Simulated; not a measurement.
# Ta2P2, r2SCANh: a self-consistent calculation at fixed positions

Program: an electronic-structure code (development build), plane waves with its own PAW datasets. The cell is strained, with displaced atoms. It was generated, and needn't be a real material.

## Input

Lengths are in Å, energies in eV and positions fractional. Keys for the starting density, mixing and convergence are left out.

```yaml
crystal:
  lattice:
    - [0.001097, 3.313322, -0.006076]
    - [3.326556, 0.001097, -0.007634]
    - [1.676882, 1.6676, -5.666883]
  atoms:
    - { symbol: Ta, position: [0.946048, 0.975447, 3.1e-05] }
    - { symbol: Ta, position: [0.780021, 0.279238, 0.507455] }
    - { symbol: P, position: [0.531343, 0.492586, 0.983482] }
    - { symbol: P, position: [0.247985, 0.75563, 0.519588] }
kpoints:
  mp_grid: { grid: [4, 4, 2], shift: [0, 0, 0] }
magnetization:
  spin_polarized: false
scf:
  occupations: { method: fermi_dirac }
hamiltonian:
  pseudopotentials: { kind: paw }
  xc: r2scanh
basis:
  ecutwfc: 500
```

## Result

The hybrid ran on the mesh above. Its free energy and density were then corrected to a 6×6×3 mesh, by adding the change that an r2SCAN run showed between the two meshes.

- Free energy: -21402.7703 eV per cell, -5350.6926 eV per atom (its zero depends on the PAW datasets)
- Valence electrons: 36
- k-points at the start of the run: 20
- Spin: not polarised

Electrons near each atom are the smooth valence density's integral over a sphere (radii in Å: Ta 1.40, P 1.39). The spheres may overlap, only waves up to 11 Å⁻¹ are summed, and the values aren't ionic charges.

| Atom | Electrons |
|---|---|
| Ta 1 | 11.71 |
| Ta 2 | 11.60 |
| P 3 | 5.46 |
| P 4 | 5.33 |

Long-wave Fourier components of the smooth valence density, as the integral over the cell of the density times exp(-iG·r), in electrons:

| h k l | d, Å | Re | Im |
|---|---|---|---|
| 0 0 1 | 5.660 | 0.02 | 1.33 |
| 0 1 1 | 3.196 | 6.32 | 5.67 |
| 0 1 0 | 3.188 | 3.71 | -3.90 |
| 1 0 1 | 3.183 | 3.14 | -2.17 |
| 1 0 0 | 3.177 | 6.04 | 7.72 |
| 0 0 2 | 2.830 | 15.4 | -0.64 |
| 0 1 2 | 2.501 | 2.84 | -3.30 |
| 1 0 2 | 2.494 | 4.90 | 5.60 |
| 0 1 -1 | 2.490 | 4.71 | 4.76 |
| 1 0 -1 | 2.485 | 2.91 | -1.88 |
| 1 1 1 | 2.348 | -0.13 | 4.10 |
| 1 -1 0 | 2.347 | -0.08 | 0.60 |
| 1 1 2 | 2.174 | 8.18 | -0.04 |
| 1 -1 -1 | 2.168 | 9.05 | 0.79 |

This state isn't known to be the ground state.
